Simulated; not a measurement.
# P6Zn6Pr2, PBE: a self-consistent calculation at fixed positions

Program: an electronic-structure code (development build), plane waves with its own PAW datasets. The cell is strained, with displaced atoms. It was generated, and needn't be a real material.

## Input

Lengths are in Å, energies in eV and positions fractional. Keys for the starting density, mixing and convergence are left out.

```yaml
crystal:
  lattice:
    - [1.97022, 3.583068, 0.040536]
    - [-2.055514, 3.632312, 0.059909]
    - [-0.095674, 0.286396, 20.24563]
  atoms:
    - { symbol: P, position: [0.30192, 0.361232, 0.589733] }
    - { symbol: P, position: [0.667103, 0.657882, 0.082385] }
    - { symbol: P, position: [0.318859, 0.349451, 0.90548] }
    - { symbol: P, position: [0.672988, 0.662715, 0.412729] }
    - { symbol: Zn, position: [0.32108, 0.380435, 0.142163] }
    - { symbol: Zn, position: [0.67597, 0.639451, 0.633974] }
    - { symbol: Zn, position: [0.314751, 0.320161, 0.36931] }
    - { symbol: Zn, position: [0.649371, 0.699589, 0.875087] }
    - { symbol: Zn, position: [0.309807, 0.371546, 0.745267] }
    - { symbol: Zn, position: [0.660665, 0.680974, 0.251902] }
    - { symbol: P, position: [0.321279, 0.355143, 0.25251] }
    - { symbol: P, position: [0.656452, 0.67327, 0.75499] }
    - { symbol: Pr, position: [0.038006, 0.99857, 0.993249] }
    - { symbol: Pr, position: [0.947928, 0.992879, 0.505867] }
kpoints:
  mp_grid: { grid: [5, 5, 1], shift: [0.0, 0.5, 0.0] }
magnetization:
  spin_polarized: false
scf:
  occupations: { method: fermi_dirac }
  lower_state_search: "off"
hamiltonian:
  pseudopotentials: { kind: paw }
  xc: pbe
basis:
  ecutwfc: 420
```

## Result

- Free energy: -38324.0802 eV per cell, -2737.4343 eV per atom (its zero depends on the PAW datasets)
- Energy extrapolated to zero smearing: -38323.6099 eV per cell
- Valence electrons: 128
- k-points at the start of the run: 13
- Spin: not polarised

Electrons near each atom are the smooth valence density's integral over a sphere (radii in Å: P 1.39, Zn 1.40, Pr 1.40). The spheres may overlap, only waves up to 11 Å⁻¹ are summed, and the values aren't ionic charges.

| Atom | Electrons |
|---|---|
| P 1 | 4.61 |
| P 2 | 4.47 |
| P 3 | 4.61 |
| P 4 | 4.54 |
| Zn 5 | 11.24 |
| Zn 6 | 11.27 |
| Zn 7 | 11.28 |
| Zn 8 | 11.38 |
| Zn 9 | 11.35 |
| Zn 10 | 11.33 |
| P 11 | 4.78 |
| P 12 | 4.66 |
| Pr 13 | 10.42 |
| Pr 14 | 10.43 |

Long-wave Fourier components of the smooth valence density, as its integral over the cell times exp(-iG·r), in electrons:

| h k l | d, Å | Re | Im |
|---|---|---|---|
| 0 0 1 | 20.239 | -0.58 | 0.69 |
| 0 0 2 | 10.120 | -4.99 | 0.71 |
| 0 0 3 | 6.746 | 1.10 | 4.73 |
| 0 0 4 | 5.060 | -2.50 | 4.90 |
| 0 0 5 | 4.048 | -0.76 | 3.84 |
| 1 1 0 | 3.606 | -20.8 | 1.33 |
| 1 1 1 | 3.567 | 8.85 | -1.90 |
| 0 1 0 | 3.551 | -24.0 | 3.79 |
| 1 1 -1 | 3.533 | -5.45 | -4.89 |
| 0 1 1 | 3.510 | -6.58 | 2.84 |
| 0 1 -1 | 3.484 | 7.88 | 3.19 |
| 1 0 0 | 3.479 | -18.5 | -1.68 |
| 1 0 1 | 3.432 | -8.18 | -2.30 |
| 1 1 2 | 3.427 | 24.4 | -6.52 |

This state isn't known to be the ground state.
